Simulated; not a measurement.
# Rb2Y2Cd2Se6, PBE: a self-consistent calculation at fixed positions

Program: an electronic-structure code (development build), plane waves with its own PAW datasets. The cell is a known structure type with other elements put in, then strained and with its atoms displaced. It was generated, and needn't be a real material.

## Input

Lengths are in Å, energies in eV and positions fractional. Keys for the starting density, mixing and convergence are left out.

```yaml
crystal:
  lattice:
    - [4.21972, -0.025688, -0.127784]
    - [2.157796, -8.153049, -0.166592]
    - [0.333551, -0.143657, -10.854458]
  atoms:
    - { symbol: Rb, position: [0.73419, 0.520009, 0.749746] }
    - { symbol: Rb, position: [0.266619, 0.480673, 0.249265] }
    - { symbol: "Y", position: [0.986945, 0.000362, 0.00355] }
    - { symbol: "Y", position: [0.991613, 0.004444, 0.496009] }
    - { symbol: Cd, position: [0.454104, 0.089334, 0.733062] }
    - { symbol: Cd, position: [0.529958, 0.910791, 0.252346] }
    - { symbol: Se, position: [0.380121, 0.242241, 0.959654] }
    - { symbol: Se, position: [0.612586, 0.770992, 0.455258] }
    - { symbol: Se, position: [0.618122, 0.760412, 0.043409] }
    - { symbol: Se, position: [0.387635, 0.231246, 0.548804] }
    - { symbol: Se, position: [0.051148, 0.882918, 0.747234] }
    - { symbol: Se, position: [0.949045, 0.107596, 0.239368] }
kpoints:
  mp_grid: { grid: [5, 3, 2], shift: [0.0, 0.0, 0.0] }
magnetization:
  spin_polarized: false
scf:
  occupations: { method: fermi_dirac }
  lower_state_search: "off"
hamiltonian:
  pseudopotentials: { kind: paw }
  xc: pbe
basis:
  ecutwfc: 420
```

## Result

- Free energy: -63570.7628 eV per cell, -5297.5636 eV per atom (its zero depends on the PAW datasets)
- Energy extrapolated to zero smearing: -63570.7628 eV per cell
- Valence electrons: 176
- k-points at the start of the run: 16
- Spin: not polarised

Electrons near each atom are the smooth valence density's integral over a sphere (radii in Å: Rb 1.40, Y 1.40, Cd 1.40, Se 1.40). The spheres may overlap, only waves up to 11 Å⁻¹ are summed, and the values aren't ionic charges.

| Atom | Electrons |
|---|---|
| Rb 1 | 7.44 |
| Rb 2 | 7.44 |
| Y 3 | 8.79 |
| Y 4 | 8.80 |
| Cd 5 | 18.94 |
| Cd 6 | 18.92 |
| Se 7 | 15.02 |
| Se 8 | 15.13 |
| Se 9 | 15.06 |
| Se 10 | 15.26 |
| Se 11 | 15.09 |
| Se 12 | 15.17 |

Long-wave Fourier components of the smooth valence density, as its integral over the cell times exp(-iG·r), in electrons:

| h k l | d, Å | Re | Im |
|---|---|---|---|
| 0 0 1 | 10.837 | -1.22 | -0.45 |
| 0 1 0 | 8.138 | 64.0 | 0.40 |
| 0 1 1 | 6.588 | 11.3 | -1.03 |
| 0 1 -1 | 6.430 | -17.7 | 1.25 |
| 0 0 2 | 5.418 | -11.2 | -6.64 |
| 0 1 2 | 4.564 | -21.0 | -5.33 |
| 0 1 -2 | 4.458 | -12.7 | 3.21 |
| 1 1 0 | 4.090 | -30.2 | 0.16 |
| 0 2 0 | 4.069 | -8.07 | 0.56 |
| 1 0 0 | 4.069 | -32.1 | -0.69 |
| 1 1 1 | 3.912 | -15.2 | -1.35 |
| 1 0 1 | 3.876 | 16.5 | 0.86 |
| 0 2 1 | 3.841 | 6.63 | -1.33 |
| 0 2 -1 | 3.778 | -9.43 | 2.56 |

This state isn't known to be the ground state.
